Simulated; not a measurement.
# SiAg3, a composed functional: a self-consistent calculation at fixed positions

Program: an electronic-structure code (development build), plane waves with its own PAW datasets. The cell is a known structure type with other elements put in, at an estimated volume, with no exact symmetry. It was generated, and needn't be a real material.

## Input

Lengths are in Å, energies in eV and positions fractional. Keys for the starting density, mixing and convergence are left out.

```yaml
crystal:
  lattice:
    - [2.74963849, -0.02242983, -0.00110619]
    - [-0.03600015, 4.57151956, -0.02384107]
    - [-0.00191833, -0.0257464, 4.80003458]
  atoms:
    - { symbol: Si, position: [0.031671, 0.998799, 0.985332] }
    - { symbol: Ag, position: [0.480409, 0.952636, 0.423915] }
    - { symbol: Ag, position: [0.929713, 0.51161, 0.669951] }
    - { symbol: Ag, position: [0.548996, 0.526723, 0.146596] }
kpoints:
  mp_grid: { grid: [7, 4, 4], shift: [0.5, 0.5, 0.5] }
magnetization:
  spin_polarized: false
scf:
  occupations: { method: fermi_dirac }
  lower_state_search: "off"
hamiltonian:
  pseudopotentials: { kind: paw }
  xc:
    exchange: { pbe: { weight: 1.0, kappa: 0.47, mu: 0.1454 } }
    correlation: lyp
basis:
  ecutwfc: 420
```

## Result

- Free energy: -23190.1306 eV per cell, -5797.5326 eV per atom (its zero depends on the PAW datasets)
- Energy extrapolated to zero smearing: -23190.1085 eV per cell
- Valence electrons: 61
- k-points at the start of the run: 56
- Spin: not polarised

Electrons near each atom are the smooth valence density's integral over a sphere (radii in Å: Si 1.40, Ag 1.40). The spheres may overlap, only waves up to 11 Å⁻¹ are summed, and the values aren't ionic charges.

| Atom | Electrons |
|---|---|
| Si 1 | 3.41 |
| Ag 2 | 18.48 |
| Ag 3 | 18.34 |
| Ag 4 | 18.51 |

Long-wave Fourier components of the smooth valence density, as its integral over the cell times exp(-iG·r), in electrons:

| h k l | d, Å | Re | Im |
|---|---|---|---|
| 0 0 1 | 4.800 | -9.80 | -5.84 |
| 0 1 0 | 4.571 | -13.8 | 8.40 |
| 0 1 -1 | 3.328 | -14.4 | 4.40 |
| 0 1 1 | 3.293 | -8.84 | -9.59 |
| 1 0 0 | 2.749 | -11.5 | 6.99 |
| 0 0 2 | 2.400 | -2.00 | -10.2 |
| 1 0 -1 | 2.387 | 0.98 | -19.9 |
| 1 0 1 | 2.385 | -2.94 | 21.5 |
| 1 -1 0 | 2.373 | -8.47 | -4.77 |
| 1 1 0 | 2.340 | -9.31 | -12.5 |
| 0 2 0 | 2.285 | 27.4 | 0.83 |
| 0 1 -2 | 2.134 | 12.5 | -22.6 |
| 1 -1 1 | 2.131 | 20.9 | -9.95 |
| 1 -1 -1 | 2.123 | 13.5 | 9.80 |

This state isn't known to be the ground state.
